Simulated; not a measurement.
# S6P2Hg2, PBE: a self-consistent calculation at fixed positions

Program: an electronic-structure code (development build), plane waves with its own PAW datasets. The cell is a known structure type with other elements put in, then strained and with its atoms displaced. It was generated, and needn't be a real material.

## Input

Lengths are in Å, energies in eV and positions fractional. Keys for the starting density, mixing and convergence are left out.

```yaml
crystal:
  lattice:
    - [-0.060001, 6.709875, -0.059755]
    - [3.850299, -3.428564, 4.340577]
    - [3.919063, 3.359509, -4.453823]
  atoms:
    - { symbol: S, position: [0.499233, 0.306861, 0.297966] }
    - { symbol: S, position: [0.498426, 0.678468, 0.686238] }
    - { symbol: P, position: [0.345611, 0.348154, 0.657433] }
    - { symbol: P, position: [0.669693, 0.658696, 0.337167] }
    - { symbol: Hg, position: [0.992164, 0.768444, 0.746802] }
    - { symbol: Hg, position: [0.992819, 0.269019, 0.270178] }
    - { symbol: S, position: [0.452412, 0.233546, 0.77962] }
    - { symbol: S, position: [0.973673, 0.209128, 0.768958] }
    - { symbol: S, position: [0.518914, 0.779218, 0.234202] }
    - { symbol: S, position: [0.013204, 0.778645, 0.235754] }
kpoints:
  mp_grid: { grid: [4, 3, 3], shift: [0.0, 0.0, 0.5] }
magnetization:
  spin_polarized: false
scf:
  occupations: { method: fermi_dirac }
  lower_state_search: "off"
hamiltonian:
  pseudopotentials: { kind: paw }
  xc: pbe
basis:
  ecutwfc: 420
```

## Result

- Free energy: -34548.8908 eV per cell, -3454.8891 eV per atom (its zero depends on the PAW datasets)
- Energy extrapolated to zero smearing: -34548.8186 eV per cell
- Valence electrons: 86
- k-points at the start of the run: 19
- Spin: not polarised

Electrons near each atom are the smooth valence density's integral over a sphere (radii in Å: S 1.32, P 1.39, Hg 1.40). The spheres may overlap, only waves up to 11 Å⁻¹ are summed, and the values aren't ionic charges.

| Atom | Electrons |
|---|---|
| S 1 | 5.62 |
| S 2 | 5.82 |
| P 3 | 6.34 |
| P 4 | 6.14 |
| Hg 5 | 18.37 |
| Hg 6 | 18.36 |
| S 7 | 5.60 |
| S 8 | 5.43 |
| S 9 | 5.34 |
| S 10 | 5.64 |

Long-wave Fourier components of the smooth valence density, as the integral over the cell of the density times exp(-iG·r), in electrons:

| h k l | d, Å | Re | Im |
|---|---|---|---|
| 0 0 1 | 5.890 | -7.47 | -0.18 |
| 0 1 0 | 5.719 | -4.49 | -0.11 |
| 1 -1 1 | 5.367 | 20.8 | 4.63 |
| 1 0 0 | 5.273 | 21.3 | 1.29 |
| 1 -1 0 | 5.123 | 11.8 | -0.23 |
| 1 0 1 | 5.031 | 7.72 | 0.00 |
| 0 1 -1 | 4.365 | 21.5 | -2.38 |
| 0 1 1 | 3.883 | -14.7 | 4.09 |
| 2 -1 1 | 3.354 | 24.4 | 2.79 |
| 1 -1 2 | 3.352 | -4.32 | 0.04 |
| 1 0 -1 | 3.332 | -2.40 | -0.29 |
| 1 -2 1 | 3.314 | 1.93 | 0.64 |
| 1 1 0 | 3.245 | 0.57 | 0.34 |
| 1 -1 -1 | 3.176 | -23.0 | -6.78 |

This state isn't known to be the ground state.
